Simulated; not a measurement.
# Cs2Cu2Cl6, PBE: a self-consistent calculation at fixed positions

Program: an electronic-structure code (development build), plane waves with its own PAW datasets. The cell is a known structure type with other elements put in, at an estimated volume. It was generated, and needn't be a real material.

## Input

Lengths are in Å, energies in eV and positions fractional. Keys for the starting density, mixing and convergence are left out.

```yaml
crystal:
  lattice:
    - [7.335898, 0.0, 0.0]
    - [-3.667949, 6.353076, 0.0]
    - [0.0, 0.0, 6.143721]
  atoms:
    - { symbol: Cs, position: [0.3333, 0.6667, 0.75] }
    - { symbol: Cs, position: [0.6666, 0.3333, 0.25] }
    - { symbol: Cu, position: [0.0, 0.0, 0.0] }
    - { symbol: Cu, position: [0.0, 0.0, 0.5] }
    - { symbol: Cl, position: [0.1545, 0.8455, 0.25] }
    - { symbol: Cl, position: [0.309, 0.1545, 0.75] }
    - { symbol: Cl, position: [0.1545, 0.309, 0.25] }
    - { symbol: Cl, position: [0.8455, 0.1545, 0.75] }
    - { symbol: Cl, position: [0.691, 0.8455, 0.25] }
    - { symbol: Cl, position: [0.8455, 0.691, 0.75] }
kpoints:
  mp_grid: { grid: [3, 3, 3], shift: [0.0, 0.0, 0.5] }
magnetization:
  spin_polarized: false
scf:
  occupations: { method: fermi_dirac }
  lower_state_search: "off"
hamiltonian:
  pseudopotentials: { kind: paw }
  xc: pbe
basis:
  ecutwfc: 420
```

## Result

- Free energy: -31079.9499 eV per cell, -3107.9950 eV per atom (its zero depends on the PAW datasets)
- Energy extrapolated to zero smearing: -31079.7725 eV per cell
- Valence electrons: 98
- k-points at the start of the run: 8
- Spin: not polarised

Electrons near each atom are the smooth valence density's integral over a sphere (radii in Å: Cs 1.40, Cu 1.40, Cl 1.28). The spheres may overlap, only waves up to 11 Å⁻¹ are summed, and the values aren't ionic charges.

| Atom | Electrons |
|---|---|
| Cs 1 | 6.65 |
| Cs 2 | 6.65 |
| Cu 3 | 18.22 |
| Cu 4 | 18.22 |
| Cl 5 | 6.19 |
| Cl 6 | 6.19 |
| Cl 7 | 6.19 |
| Cl 8 | 6.19 |
| Cl 9 | 6.19 |
| Cl 10 | 6.19 |

Long-wave Fourier components of the smooth valence density, as its integral over the cell times exp(-iG·r), in electrons:

| h k l | d, Å | Re | Im |
|---|---|---|---|
| 0 1 0 | 6.353 | 37.8 | 0.00 |
| 1 0 0 | 6.353 | 37.8 | 0.00 |
| 1 -1 0 | 6.353 | 37.8 | 0.00 |
| 0 1 1 | 4.416 | -1.60 | 0.00 |
| 0 1 -1 | 4.416 | 1.60 | 0.00 |
| 1 0 1 | 4.416 | 1.60 | 0.00 |
| 1 0 -1 | 4.416 | -1.60 | 0.00 |
| 1 -1 1 | 4.416 | -1.60 | 0.00 |
| 1 -1 -1 | 4.416 | 1.60 | 0.00 |
| 1 1 0 | 3.668 | 31.0 | 0.00 |
| 1 -2 0 | 3.668 | 31.0 | 0.00 |
| 2 -1 0 | 3.668 | 31.0 | 0.01 |
| 0 2 0 | 3.176 | 15.2 | 0.00 |
| 2 0 0 | 3.176 | 15.2 | 0.00 |

This state isn't known to be the ground state.
